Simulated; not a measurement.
# In3Rh3Dy3, PBE: a self-consistent calculation at fixed positions

Program: an electronic-structure code (development build), plane waves with its own PAW datasets. The cell is disordered. It was generated, and needn't be a real material.

## Input

Lengths are in Å, energies in eV and positions fractional. Keys for the starting density, mixing and convergence are left out.

```yaml
crystal:
  lattice:
    - [7.412173, 0.929143, 0.006099]
    - [-0.127248, 5.293789, 1.355782]
    - [-0.083749, -0.914851, 5.098052]
  atoms:
    - { symbol: In, position: [0.158625, 0.680922, 0.463187] }
    - { symbol: In, position: [0.562349, 0.53353, 0.259498] }
    - { symbol: In, position: [0.527958, 0.072363, 0.18843] }
    - { symbol: Rh, position: [0.841993, 0.528472, 0.592534] }
    - { symbol: Rh, position: [0.210484, 0.952305, 0.042186] }
    - { symbol: Rh, position: [0.066851, 0.166287, 0.44117] }
    - { symbol: Dy, position: [0.500193, 0.820122, 0.704234] }
    - { symbol: Dy, position: [0.233881, 0.447077, 0.97565] }
    - { symbol: Dy, position: [0.861345, 0.785179, 0.070673] }
kpoints:
  mp_grid: { grid: [3, 4, 4], shift: [0.0, 0.0, 0.0] }
magnetization:
  spin_polarized: false
scf:
  occupations: { method: fermi_dirac }
  lower_state_search: "off"
hamiltonian:
  pseudopotentials: { kind: paw }
  xc: pbe
basis:
  ecutwfc: 420
```

## Result

- Free energy: -67806.2612 eV per cell, -7534.0290 eV per atom (its zero depends on the PAW datasets)
- Energy extrapolated to zero smearing: -67805.1157 eV per cell
- Valence electrons: 150
- k-points at the start of the run: 26
- Spin: not polarised

Electrons near each atom are the smooth valence density's integral over a sphere (radii in Å: In 1.40, Rh 1.40, Dy 1.40). The spheres may overlap, only waves up to 11 Å⁻¹ are summed, and the values aren't ionic charges.

| Atom | Electrons |
|---|---|
| In 1 | 11.80 |
| In 2 | 11.76 |
| In 3 | 11.77 |
| Rh 4 | 16.18 |
| Rh 5 | 16.38 |
| Rh 6 | 16.04 |
| Dy 7 | 18.07 |
| Dy 8 | 18.12 |
| Dy 9 | 18.04 |

Long-wave Fourier components of the smooth valence density, as its integral over the cell times exp(-iG·r), in electrons:

| h k l | d, Å | Re | Im |
|---|---|---|---|
| 1 0 0 | 7.427 | 6.18 | -16.0 |
| 0 1 0 | 5.424 | -3.53 | 27.8 |
| 0 0 1 | 5.161 | 8.20 | -12.5 |
| 1 1 0 | 4.606 | -18.5 | -14.2 |
| 1 0 -1 | 4.330 | -6.99 | -9.59 |
| 1 -1 0 | 4.184 | 6.32 | -1.73 |
| 1 0 1 | 4.152 | -8.32 | -16.6 |
| 0 1 1 | 3.893 | 0.98 | -0.93 |
| 2 0 0 | 3.714 | 1.01 | -10.0 |
| 0 1 -1 | 3.602 | 20.2 | 14.0 |
| 1 1 1 | 3.504 | 6.90 | 18.6 |
| 1 -1 -1 | 3.394 | 29.7 | 10.7 |
| 1 1 -1 | 3.373 | -21.2 | 40.1 |
| 2 1 0 | 3.219 | 4.27 | -9.45 |

This state isn't known to be the ground state.
